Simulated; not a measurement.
# Pt2Cu2As2Te4, PBE: a self-consistent calculation at fixed positions

Program: an electronic-structure code (development build), plane waves with its own PAW datasets. The cell is a known structure type with other elements put in, at an estimated volume. It was generated, and needn't be a real material.

## Input

Lengths are in Å, energies in eV and positions fractional. Keys for the starting density, mixing and convergence are left out.

```yaml
crystal:
  lattice:
    - [4.074258, 0.0, 0.0]
    - [2.037129, -8.610612, 0.0]
    - [0.0, 0.0, -6.347859]
  atoms:
    - { symbol: Pt, position: [0.233, 0.64, 0.75] }
    - { symbol: Pt, position: [0.873, 0.36, 0.25] }
    - { symbol: Cu, position: [0.506, 0.092, 0.751] }
    - { symbol: Cu, position: [0.598, 0.908, 0.251] }
    - { symbol: As, position: [0.282, 0.54, 0.133] }
    - { symbol: As, position: [0.822, 0.46, 0.633] }
    - { symbol: Te, position: [0.466, 0.168, 0.35] }
    - { symbol: Te, position: [0.634, 0.832, 0.85] }
    - { symbol: Te, position: [0.166, 0.768, 0.35] }
    - { symbol: Te, position: [0.934, 0.232, 0.85] }
kpoints:
  mp_grid: { grid: [5, 2, 3], shift: [0.5, 0.5, 0.0] }
magnetization:
  spin_polarized: false
scf:
  occupations: { method: fermi_dirac }
  lower_state_search: "off"
hamiltonian:
  pseudopotentials: { kind: paw }
  xc: pbe
basis:
  ecutwfc: 420
```

## Result

- Free energy: -75929.5718 eV per cell, -7592.9572 eV per atom (its zero depends on the PAW datasets)
- Energy extrapolated to zero smearing: -75929.5139 eV per cell
- Valence electrons: 168
- k-points at the start of the run: 15
- Spin: not polarised

Electrons near each atom are the smooth valence density's integral over a sphere (radii in Å: Pt 1.40, Cu 1.40, As 1.40, Te 1.40). The spheres may overlap, only waves up to 11 Å⁻¹ are summed, and the values aren't ionic charges.

| Atom | Electrons |
|---|---|
| Pt 1 | 16.99 |
| Pt 2 | 16.99 |
| Cu 3 | 18.94 |
| Cu 4 | 18.94 |
| As 5 | 14.13 |
| As 6 | 14.13 |
| Te 7 | 14.25 |
| Te 8 | 14.25 |
| Te 9 | 14.32 |
| Te 10 | 14.32 |

Long-wave Fourier components of the smooth valence density, as its integral over the cell times exp(-iG·r), in electrons:

| h k l | d, Å | Re | Im |
|---|---|---|---|
| 0 1 0 | 8.611 | -0.25 | 0.00 |
| 0 1 1 | 5.109 | 3.00 | 2.29 |
| 0 1 -1 | 5.109 | -3.00 | 2.29 |
| 0 2 0 | 4.305 | -6.42 | 0.00 |
| 1 0 0 | 3.965 | -18.6 | 6.18 |
| 1 1 0 | 3.965 | -18.6 | 6.18 |
| 0 2 1 | 3.563 | 34.1 | 0.60 |
| 0 2 -1 | 3.563 | -34.1 | 0.60 |
| 1 0 1 | 3.363 | -4.95 | 1.07 |
| 1 0 -1 | 3.363 | 4.49 | -1.32 |
| 1 1 1 | 3.363 | 4.95 | -1.07 |
| 1 1 -1 | 3.363 | -4.49 | 1.33 |
| 1 2 0 | 3.322 | -58.6 | 19.9 |
| 1 -1 0 | 3.322 | -58.6 | 19.9 |

This state isn't known to be the ground state.
